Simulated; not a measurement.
# OAg2I4, PBE: a self-consistent calculation at fixed positions

Program: an electronic-structure code (development build), plane waves with its own PAW datasets. The cell is a known structure type with other elements put in, at an estimated volume. It was generated, and needn't be a real material.

## Input

Lengths are in Å, energies in eV and positions fractional. Keys for the starting density, mixing and convergence are left out.

```yaml
crystal:
  lattice:
    - [6.197252, 0.0, 0.0]
    - [0.0, 6.197252, 0.0]
    - [0.0, 0.0, 6.197252]
  atoms:
    - { symbol: O, position: [0.0, 0.0, 0.0] }
    - { symbol: Ag, position: [0.0, 0.5, 0.5] }
    - { symbol: Ag, position: [0.5, 0.0, 0.5] }
    - { symbol: I, position: [0.27, 0.27, 0.225] }
    - { symbol: I, position: [0.27, 0.73, 0.775] }
    - { symbol: I, position: [0.73, 0.73, 0.225] }
    - { symbol: I, position: [0.73, 0.27, 0.775] }
kpoints:
  mp_grid: { grid: [3, 3, 3], shift: [0.5, 0.5, 0.5] }
magnetization:
  spin_polarized: false
scf:
  occupations: { method: cold, width: 0.028 }
  lower_state_search: "off"
hamiltonian:
  pseudopotentials: { kind: paw }
  xc: pbe
basis:
  ecutwfc: 420
```

## Result

- Free energy: -45796.2785 eV per cell, -6542.3255 eV per atom (its zero depends on the PAW datasets)
- Energy extrapolated to zero smearing: -45796.2785 eV per cell
- Valence electrons: 112
- k-points at the start of the run: 6
- Spin: not polarised

Electrons near each atom are the smooth valence density's integral over a sphere (radii in Å: O 0.95, Ag 1.40, I 1.40). The spheres may overlap, only waves up to 11 Å⁻¹ are summed, and the values aren't ionic charges.

| Atom | Electrons |
|---|---|
| O 1 | 5.22 |
| Ag 2 | 18.02 |
| Ag 3 | 18.02 |
| I 4 | 14.97 |
| I 5 | 14.97 |
| I 6 | 14.97 |
| I 7 | 14.97 |

Long-wave Fourier components of the smooth valence density, as its integral over the cell times exp(-iG·r), in electrons:

| h k l | d, Å | Re | Im |
|---|---|---|---|
| 0 0 1 | 6.197 | -19.3 | 0.00 |
| 0 1 0 | 6.197 | -1.76 | 0.00 |
| 1 0 0 | 6.197 | -1.76 | 0.00 |
| 0 1 1 | 4.382 | 4.12 | 0.00 |
| 0 1 -1 | 4.382 | 4.12 | 0.00 |
| 1 0 1 | 4.382 | 4.12 | 0.00 |
| 1 0 -1 | 4.382 | 4.12 | 0.00 |
| 1 1 0 | 4.382 | -24.8 | 0.00 |
| 1 -1 0 | 4.382 | -24.8 | 0.00 |
| 1 1 1 | 3.578 | 33.1 | 44.7 |
| 1 1 -1 | 3.578 | 33.1 | -44.7 |
| 1 -1 1 | 3.578 | 33.1 | -44.7 |
| 1 -1 -1 | 3.578 | 33.1 | 44.7 |
| 0 0 2 | 3.099 | -9.07 | 0.00 |

This state isn't known to be the ground state.
